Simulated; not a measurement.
# WI, r2SCAN0: a self-consistent calculation at fixed positions

Program: an electronic-structure code (development build), plane waves with its own PAW datasets. The cell is a known structure type with other elements put in, then strained and with its atoms displaced. It was generated, and needn't be a real material.

## Input

Lengths are in Å, energies in eV and positions fractional. Keys for the starting density, mixing and convergence are left out.

```yaml
crystal:
  lattice:
    - [0.15134, 3.582028, 3.542851]
    - [3.636606, 0.040523, 3.653668]
    - [3.400201, 3.45644, 0.276928]
  atoms:
    - { symbol: W, position: [0.908286, 0.166453, 0.026779], spin: 1.0 }
    - { symbol: I, position: [0.631042, 0.521554, 0.468819], spin: 0.0 }
kpoints:
  mp_grid: { grid: [3, 3, 3], shift: [0, 0, 0] }
magnetization:
  spin_polarized: true
scf:
  occupations: { method: gaussian, width: 0.0101 }
hamiltonian:
  pseudopotentials: { kind: paw }
  xc: r2scan0
basis:
  ecutwfc: 500
```

## Result

The hybrid ran on the mesh above. Its free energy and density were then corrected to a 5×5×5 mesh, by adding the change that an r2SCAN run showed between the two meshes.

- Free energy: -17916.7717 eV per cell, -8958.3858 eV per atom (its zero depends on the PAW datasets)
- Valence electrons: 31
- k-points at the start of the run: 14
- Spin: collinear
- Total spin moment of the cell: about 5.0 μB

Electrons near each atom are the smooth valence density's integral over a sphere (radii in Å: W 1.40, I 1.40). The spheres may overlap, only waves up to 11 Å⁻¹ are summed, and the values aren't ionic charges. The spin moments are the program's own, from other spheres that don't overlap.

| Atom | Electrons | Spin moment, μB |
|---|---|---|
| W 1 | 12.05 | 3.40 |
| I 2 | 15.08 | 0.02 |

Long-wave Fourier components of the smooth valence density, as its integral over the cell times exp(-iG·r), in electrons:

| h k l | d, Å | Re | Im |
|---|---|---|---|
| 1 1 1 | 4.180 | -1.35 | 2.87 |
| 0 1 0 | 4.117 | -7.68 | -6.71 |
| 1 0 0 | 3.940 | -0.47 | 14.2 |
| 0 0 1 | 3.754 | -2.75 | -3.89 |
| 1 0 1 | 3.495 | 17.0 | -3.29 |
| 1 1 0 | 3.440 | 13.9 | -13.0 |
| 0 1 1 | 3.425 | 14.1 | -7.31 |
| 1 2 1 | 2.577 | 4.71 | -13.0 |
| 2 1 1 | 2.515 | 5.79 | -8.86 |
| 1 -1 0 | 2.482 | 6.10 | 0.49 |
| 1 1 2 | 2.412 | 10.8 | -8.50 |
| 0 1 -1 | 2.393 | 11.1 | -6.83 |
| 1 0 -1 | 2.301 | 7.84 | -2.97 |
| 2 2 1 | 2.169 | 3.15 | 2.81 |

This state isn't known to be the ground state.
